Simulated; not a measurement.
# Nb2Cr4, r2SCAN: a self-consistent calculation at fixed positions

Program: an electronic-structure code (development build), plane waves with its own PAW datasets. The cell is strained, with displaced atoms. It was generated, and needn't be a real material.

## Input

Lengths are in Å, energies in eV and positions fractional. Keys for the starting density, mixing and convergence are left out.

```yaml
crystal:
  lattice:
    - [0.086683, 3.537675, 3.576063]
    - [3.575471, 0.103213, 3.559533]
    - [3.616052, 3.561725, 0.062632]
  atoms:
    - { symbol: Nb, position: [0.073013, 0.044237, 0.922479] }
    - { symbol: Nb, position: [0.219925, 0.288724, 0.25714] }
    - { symbol: Cr, position: [0.649526, 0.642108, 0.584427] }
    - { symbol: Cr, position: [0.090179, 0.624653, 0.662944] }
    - { symbol: Cr, position: [0.607662, 0.630564, 0.13915] }
    - { symbol: Cr, position: [0.568117, 0.138142, 0.634434] }
kpoints:
  mp_grid: { grid: [5, 5, 5], shift: [0.0, 0.0, 0.0] }
magnetization:
  spin_polarized: false
scf:
  occupations: { method: tetrahedron }
  lower_state_search: "off"
hamiltonian:
  pseudopotentials: { kind: paw }
  xc: r2scan
basis:
  ecutwfc: 500
```

## Result

- Free energy: -22655.2229 eV per cell, -3775.8705 eV per atom (its zero depends on the PAW datasets)
- Valence electrons: 82
- k-points at the start of the run: 63
- Spin: not polarised

Electrons near each atom are the smooth valence density's integral over a sphere (radii in Å: Nb 1.40, Cr 1.40). The spheres may overlap, only waves up to 11 Å⁻¹ are summed, and the values aren't ionic charges.

| Atom | Electrons |
|---|---|
| Nb 1 | 11.54 |
| Nb 2 | 11.32 |
| Cr 3 | 13.78 |
| Cr 4 | 13.90 |
| Cr 5 | 13.79 |
| Cr 6 | 14.03 |

Long-wave Fourier components of the smooth valence density, as its integral over the cell times exp(-iG·r), in electrons:

| h k l | d, Å | Re | Im |
|---|---|---|---|
| 1 1 1 | 4.172 | -4.47 | -10.4 |
| 0 0 1 | 4.074 | -8.13 | 10.2 |
| 1 0 0 | 4.038 | -6.28 | 1.85 |
| 0 1 0 | 4.012 | -8.79 | 5.01 |
| 0 1 1 | 3.550 | 2.05 | 4.21 |
| 1 1 0 | 3.536 | -9.15 | -5.24 |
| 1 0 1 | 3.496 | 4.20 | -0.41 |
| 1 1 2 | 2.537 | 10.7 | -1.44 |
| 1 2 1 | 2.521 | 9.88 | -5.27 |
| 2 1 1 | 2.514 | 8.33 | 1.85 |
| 1 0 -1 | 2.490 | 7.83 | -8.19 |
| 0 1 -1 | 2.459 | 8.09 | -5.83 |
| 1 -1 0 | 2.447 | 10.6 | -3.15 |
| 1 2 2 | 2.171 | 14.4 | -12.6 |

This state isn't known to be the ground state.
